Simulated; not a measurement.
# SnErPd, PBE: a self-consistent calculation at fixed positions

Program: an electronic-structure code (development build), plane waves with its own PAW datasets. The cell is a known structure type with other elements put in, then strained and with its atoms displaced. It was generated, and needn't be a real material.

## Input

Lengths are in Å, energies in eV and positions fractional. Keys for the starting density, mixing and convergence are left out.

```yaml
crystal:
  lattice:
    - [0.109948, 3.174279, 3.165197]
    - [3.289044, -0.037509, 3.312654]
    - [3.310583, 3.343274, -0.059048]
  atoms:
    - { symbol: Sn, position: [0.99206, 0.001605, 0.997712] }
    - { symbol: Er, position: [0.49521, 0.505008, 0.503271] }
    - { symbol: Pd, position: [0.245803, 0.254711, 0.244682] }
kpoints:
  mp_grid: { grid: [5, 5, 5], shift: [0.5, 0.0, 0.5] }
magnetization:
  spin_polarized: false
scf:
  occupations: { method: fermi_dirac }
  lower_state_search: "off"
hamiltonian:
  pseudopotentials: { kind: paw }
  xc: pbe
basis:
  ecutwfc: 420
```

## Result

- Free energy: -25085.2198 eV per cell, -8361.7399 eV per atom (its zero depends on the PAW datasets)
- Energy extrapolated to zero smearing: -25084.9219 eV per cell
- Valence electrons: 54
- k-points at the start of the run: 63
- Spin: not polarised

Electrons near each atom are the smooth valence density's integral over a sphere (radii in Å: Sn 1.40, Er 1.40, Pd 1.40). The spheres may overlap, only waves up to 11 Å⁻¹ are summed, and the values aren't ionic charges.

| Atom | Electrons |
|---|---|
| Sn 1 | 12.35 |
| Er 2 | 20.09 |
| Pd 3 | 17.47 |

Long-wave Fourier components of the smooth valence density, as the integral over the cell of the density times exp(-iG·r), in electrons:

| h k l | d, Å | Re | Im |
|---|---|---|---|
| 0 0 1 | 3.861 | -6.40 | -13.3 |
| 0 1 0 | 3.828 | -7.24 | -13.3 |
| 1 1 1 | 3.772 | -7.24 | 14.5 |
| 1 0 0 | 3.604 | -6.40 | -13.2 |
| 1 0 1 | 3.271 | 11.6 | -0.04 |
| 1 1 0 | 3.263 | 11.6 | 0.36 |
| 0 1 1 | 3.242 | 11.5 | -0.80 |
| 0 1 -1 | 2.387 | 28.0 | -0.88 |
| 1 1 2 | 2.352 | 27.5 | 0.50 |
| 1 2 1 | 2.334 | 27.4 | -0.36 |
| 1 0 -1 | 2.267 | 26.5 | 0.75 |
| 1 -1 0 | 2.256 | 26.4 | 1.57 |
| 2 1 1 | 2.239 | 26.2 | 1.21 |
| 1 0 2 | 2.024 | -5.86 | 7.94 |

This state isn't known to be the ground state. Spin polarisation was switched off, and a magnetic state may lie much lower.
